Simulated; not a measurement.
# SmP, a composed functional: a self-consistent calculation at fixed positions

Program: an electronic-structure code (development build), plane waves with its own PAW datasets. The cell is a known structure type with other elements put in, at an estimated volume. It was generated, and needn't be a real material.

## Input

Lengths are in Å, energies in eV and positions fractional. Keys for the starting density, mixing and convergence are left out.

```yaml
crystal:
  lattice:
    - [0.0, 2.905558, 2.905558]
    - [2.905558, 0.0, 2.905558]
    - [2.905558, 2.905558, 0.0]
  atoms:
    - { symbol: Sm, position: [0.5, 0.5, 0.5] }
    - { symbol: P, position: [0.0, 0.0, 0.0] }
kpoints:
  mp_grid: { grid: [5, 5, 5], shift: [0.0, 0.0, 0.0] }
magnetization:
  spin_polarized: false
scf:
  occupations: { method: fermi_dirac }
  lower_state_search: "off"
hamiltonian:
  pseudopotentials: { kind: paw }
  xc: { exchange: rpw86, correlation: pbe }
basis:
  ecutwfc: 420
```

## Result

- Free energy: -9073.3615 eV per cell, -4536.6807 eV per atom (its zero depends on the PAW datasets)
- Energy extrapolated to zero smearing: -9072.9613 eV per cell
- Valence electrons: 21
- k-points at the start of the run: 10
- Spin: not polarised

Electrons near each atom are the smooth valence density's integral over a sphere (radii in Å: Sm 1.40, P 1.39). The spheres may overlap, only waves up to 11 Å⁻¹ are summed, and the values aren't ionic charges.

| Atom | Electrons |
|---|---|
| Sm 1 | 13.66 |
| P 2 | 4.58 |

Long-wave Fourier components of the smooth valence density, as its integral over the cell times exp(-iG·r), in electrons:

| h k l | d, Å | Re | Im |
|---|---|---|---|
| 0 0 1 | 3.355 | -7.22 | 0.00 |
| 0 1 0 | 3.355 | -7.22 | 0.00 |
| 1 0 0 | 3.355 | -7.22 | 0.00 |
| 1 1 1 | 3.355 | -7.22 | 0.00 |
| 0 1 1 | 2.906 | 10.1 | 0.00 |
| 1 0 1 | 2.906 | 10.1 | 0.00 |
| 1 1 0 | 2.906 | 10.1 | 0.00 |
| 1 2 1 | 2.054 | 5.68 | 0.00 |
| 2 1 1 | 2.054 | 5.68 | 0.00 |
| 0 1 -1 | 2.054 | 5.68 | 0.00 |
| 1 0 -1 | 2.054 | 5.68 | 0.00 |
| 1 1 2 | 2.054 | 5.68 | 0.00 |
| 1 -1 0 | 2.054 | 5.68 | 0.00 |
| 0 1 2 | 1.752 | -3.94 | 0.00 |

A later search on this cell and these settings reached a state 28 meV per atom lower, so the state above isn't the ground state.
